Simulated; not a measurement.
# Th3N4, revPBE with spin-orbit coupling: a self-consistent calculation at fixed positions

Program: an electronic-structure code (development build), plane waves with its own PAW datasets. The cell is a known structure type with other elements put in, at an estimated volume, with no exact symmetry. It was generated, and needn't be a real material.

## Input

Lengths are in Å, energies in eV and positions fractional. Keys for the starting density, mixing and convergence are left out.

```yaml
crystal:
  lattice:
    - [0.85056834, -1.80742825, -3.40521573]
    - [0.03325727, 2.05549781, -3.4409663]
    - [9.15323637, 1.88681774, 3.35851453]
  atoms:
    - { symbol: Th, position: [0.23962, 0.201884, 0.667588] }
    - { symbol: Th, position: [0.782577, 0.806717, 0.333496] }
    - { symbol: "N", position: [0.127933, 0.159284, 0.412598] }
    - { symbol: "N", position: [0.86084, 0.866441, 0.589354] }
    - { symbol: Th, position: [0.008113, 0.982209, 0.997495] }
    - { symbol: "N", position: [0.389929, 0.393359, 0.171775] }
    - { symbol: "N", position: [0.601589, 0.63143, 0.827653] }
kpoints:
  mp_grid: { grid: [5, 5, 2], shift: [0.5, 0.5, 0.0] }
magnetization:
  noncollinear: true
  spin_orbit: true
scf:
  occupations: { method: fermi_dirac }
hamiltonian:
  pseudopotentials: { kind: paw_fr }
  xc: revpbe
basis:
  ecutwfc: 420
```

## Result

- Free energy: -41508.6182 eV per cell, -5929.8026 eV per atom (its zero depends on the PAW datasets)
- Energy extrapolated to zero smearing: -41508.5747 eV per cell
- Valence electrons: 56
- k-points at the start of the run: 26
- Spin: spinor wavefunctions, with every site's spin moment under 0.01 μB

Electrons near each atom are the smooth valence density's integral over a sphere (radii in Å: Th 1.40, N 1.02). The spheres may overlap, only waves up to 11 Å⁻¹ are summed, and the values aren't ionic charges.

| Atom | Electrons |
|---|---|
| Th 1 | 8.61 |
| Th 2 | 8.59 |
| N 3 | 4.86 |
| N 4 | 4.87 |
| Th 5 | 8.36 |
| N 6 | 4.61 |
| N 7 | 4.63 |

Long-wave Fourier components of the smooth valence density, as its integral over the cell times exp(-iG·r), in electrons:

| h k l | d, Å | Re | Im |
|---|---|---|---|
| 0 0 1 | 9.708 | -3.80 | 0.26 |
| 0 0 2 | 4.854 | -1.12 | 0.21 |
| 0 1 0 | 3.433 | 7.15 | 0.52 |
| 1 1 -1 | 3.420 | 4.54 | 0.29 |
| 1 0 0 | 3.384 | 5.21 | -0.32 |
| 1 1 0 | 3.376 | -4.15 | 1.12 |
| 0 1 -1 | 3.355 | -3.54 | 0.58 |
| 1 0 -1 | 3.302 | -4.11 | 0.24 |
| 0 0 3 | 3.236 | 6.81 | 0.06 |
| 0 1 1 | 3.129 | -4.04 | 1.50 |
| 1 0 1 | 3.099 | -2.97 | -1.03 |
| 1 1 -2 | 3.093 | -2.59 | 0.09 |
| 1 1 1 | 2.999 | 14.3 | -0.56 |
| 0 1 -2 | 2.962 | 12.2 | -0.14 |

This state isn't known to be the ground state.
